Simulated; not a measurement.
# VSnB2O6, a composed functional: a self-consistent calculation at fixed positions

Program: an electronic-structure code (development build), plane waves with its own PAW datasets. The cell is a known structure type with other elements put in, at an estimated volume. It was generated, and needn't be a real material.

## Input

Lengths are in Å, energies in eV and positions fractional. Keys for the starting density, mixing and convergence are left out.

```yaml
crystal:
  lattice:
    - [4.73966546, 0.0, 0.0]
    - [-2.36983273, 4.1046729, 0.0]
    - [0.0, -2.73644496, 5.08267349]
  atoms:
    - { symbol: V, position: [0.0, 0.0, 0.0] }
    - { symbol: Sn, position: [0.5, 0.0, 0.5] }
    - { symbol: B, position: [0.2444, 0.4888, 0.7332] }
    - { symbol: B, position: [0.7556, 0.5112, 0.2668] }
    - { symbol: O, position: [0.5253, 0.4751, 0.7359] }
    - { symbol: O, position: [0.2608, 0.7861, 0.7359] }
    - { symbol: O, position: [0.9498, 0.2106, 0.7359] }
    - { symbol: O, position: [0.4747, 0.5249, 0.2641] }
    - { symbol: O, position: [0.7392, 0.2139, 0.2641] }
    - { symbol: O, position: [0.0502, 0.7894, 0.2641] }
kpoints:
  mp_grid: { grid: [5, 5, 4], shift: [0.0, 0.5, 0.5] }
magnetization:
  spin_polarized: false
scf:
  occupations: { method: gaussian, width: 0.0654 }
  lower_state_search: "off"
hamiltonian:
  pseudopotentials: { kind: paw }
  xc:
    exchange: { pbe: { weight: 1.0, kappa: 1.185, mu: 0.2336 } }
    correlation: lda
basis:
  ecutwfc: 420
```

## Result

- Free energy: -12834.9543 eV per cell, -1283.4954 eV per atom (its zero depends on the PAW datasets)
- Energy extrapolated to zero smearing: -12834.9348 eV per cell
- Valence electrons: 69
- k-points at the start of the run: 50
- Spin: not polarised

Electrons near each atom are the smooth valence density's integral over a sphere (radii in Å: V 1.40, Sn 1.40, B 1.15, O 0.95). The spheres may overlap, only waves up to 11 Å⁻¹ are summed, and the values aren't ionic charges.

| Atom | Electrons |
|---|---|
| V 1 | 11.98 |
| Sn 2 | 12.81 |
| B 3 | 5.48 |
| B 4 | 5.48 |
| O 5 | 5.98 |
| O 6 | 5.98 |
| O 7 | 5.98 |
| O 8 | 5.98 |
| O 9 | 5.98 |
| O 10 | 5.98 |

Long-wave Fourier components of the smooth valence density, as its integral over the cell times exp(-iG·r), in electrons:

| h k l | d, Å | Re | Im |
|---|---|---|---|
| 0 0 1 | 5.083 | -3.53 | 0.00 |
| 0 1 -1 | 3.964 | -0.91 | 0.00 |
| 1 0 0 | 3.964 | -0.91 | 0.00 |
| 1 -1 0 | 3.964 | -0.91 | 0.00 |
| 0 1 0 | 3.614 | 10.4 | 0.00 |
| 1 0 -1 | 3.614 | 10.4 | 0.00 |
| 1 -1 1 | 3.614 | 10.4 | 0.00 |
| 0 1 -2 | 2.793 | 22.3 | 0.00 |
| 1 0 1 | 2.793 | 22.3 | 0.00 |
| 1 -1 -1 | 2.793 | 22.3 | 0.00 |
| 0 0 2 | 2.541 | -11.2 | 0.00 |
| 0 1 1 | 2.448 | 2.33 | 0.00 |
| 1 0 -2 | 2.448 | 2.33 | 0.00 |
| 1 -1 2 | 2.448 | 2.33 | 0.00 |

This state isn't known to be the ground state.
